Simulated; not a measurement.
# Be3S3Sr2Ga2H2Si2, PBE: a self-consistent calculation at fixed positions

Program: an electronic-structure code (development build), plane waves with its own PAW datasets. The cell is a stack of two films. It was generated, and needn't be a real material.

## Input

Lengths are in Å, energies in eV and positions fractional. Keys for the starting density, mixing and convergence are left out.

```yaml
crystal:
  lattice:
    - [3.780532, 0.075258, -0.011126]
    - [-0.097338, -4.985291, -0.015232]
    - [-0.038377, 0.04062, 13.474146]
  atoms:
    - { symbol: Be, position: [0.366712, 0.125263, 0.050079] }
    - { symbol: Be, position: [0.850054, 0.650227, 0.171516] }
    - { symbol: Be, position: [0.367565, 0.130943, 0.28937] }
    - { symbol: S, position: [0.873686, 0.400632, 0.052746] }
    - { symbol: S, position: [0.360422, 0.876812, 0.168709] }
    - { symbol: S, position: [0.889464, 0.383692, 0.286044] }
    - { symbol: Sr, position: [0.83007, 0.939588, 0.396928] }
    - { symbol: Sr, position: [0.341351, 0.925498, 0.713335] }
    - { symbol: Ga, position: [0.840115, 0.470171, 0.607515] }
    - { symbol: Ga, position: [0.326737, 0.464165, 0.914419] }
    - { symbol: H, position: [0.836513, 0.836887, 0.605884] }
    - { symbol: H, position: [0.328603, 0.829948, 0.923038] }
    - { symbol: Si, position: [0.341634, 0.378027, 0.511415] }
    - { symbol: Si, position: [0.825188, 0.360424, 0.81967] }
kpoints:
  mp_grid: { grid: [5, 4, 2], shift: [0.0, 0.5, 0.5] }
magnetization:
  spin_polarized: false
scf:
  occupations: { method: fermi_dirac }
  lower_state_search: "off"
hamiltonian:
  pseudopotentials: { kind: paw }
  xc: pbe
basis:
  ecutwfc: 420
```

## Result

- Free energy: -18944.3300 eV per cell, -1353.1664 eV per atom (its zero depends on the PAW datasets)
- Energy extrapolated to zero smearing: -18944.2409 eV per cell
- Valence electrons: 80
- k-points at the start of the run: 20
- Spin: not polarised

Electrons near each atom are the smooth valence density's integral over a sphere (radii in Å: Be 1.31, S 1.32, Sr 1.40, Ga 1.40, H 0.66, Si 1.40). The spheres may overlap, only waves up to 11 Å⁻¹ are summed, and the values aren't ionic charges.

| Atom | Electrons |
|---|---|
| Be 1 | 1.82 |
| Be 2 | 2.35 |
| Be 3 | 2.10 |
| S 4 | 5.42 |
| S 5 | 5.54 |
| S 6 | 5.48 |
| Sr 7 | 8.19 |
| Sr 8 | 8.05 |
| Ga 9 | 12.22 |
| Ga 10 | 12.23 |
| H 11 | 0.64 |
| H 12 | 0.60 |
| Si 13 | 3.25 |
| Si 14 | 3.27 |

Long-wave Fourier components of the smooth valence density, as its integral over the cell times exp(-iG·r), in electrons:

| h k l | d, Å | Re | Im |
|---|---|---|---|
| 0 0 1 | 13.474 | -1.69 | 6.21 |
| 0 0 2 | 6.737 | 0.81 | -1.65 |
| 0 1 0 | 4.982 | -14.2 | -4.29 |
| 0 1 -1 | 4.683 | -7.69 | 7.36 |
| 0 1 1 | 4.664 | -6.29 | -12.5 |
| 0 0 3 | 4.491 | 7.87 | 10.6 |
| 0 1 -2 | 4.018 | -14.5 | -6.32 |
| 0 1 2 | 3.994 | -8.81 | -2.12 |
| 1 0 0 | 3.778 | 2.70 | 1.51 |
| 1 0 -1 | 3.644 | -14.3 | -11.4 |
| 1 0 1 | 3.632 | -2.59 | -19.6 |
| 0 0 4 | 3.368 | -13.8 | 6.13 |
| 0 1 -3 | 3.346 | -6.88 | 23.2 |
| 0 1 3 | 3.326 | 4.99 | -26.5 |

This state isn't known to be the ground state.
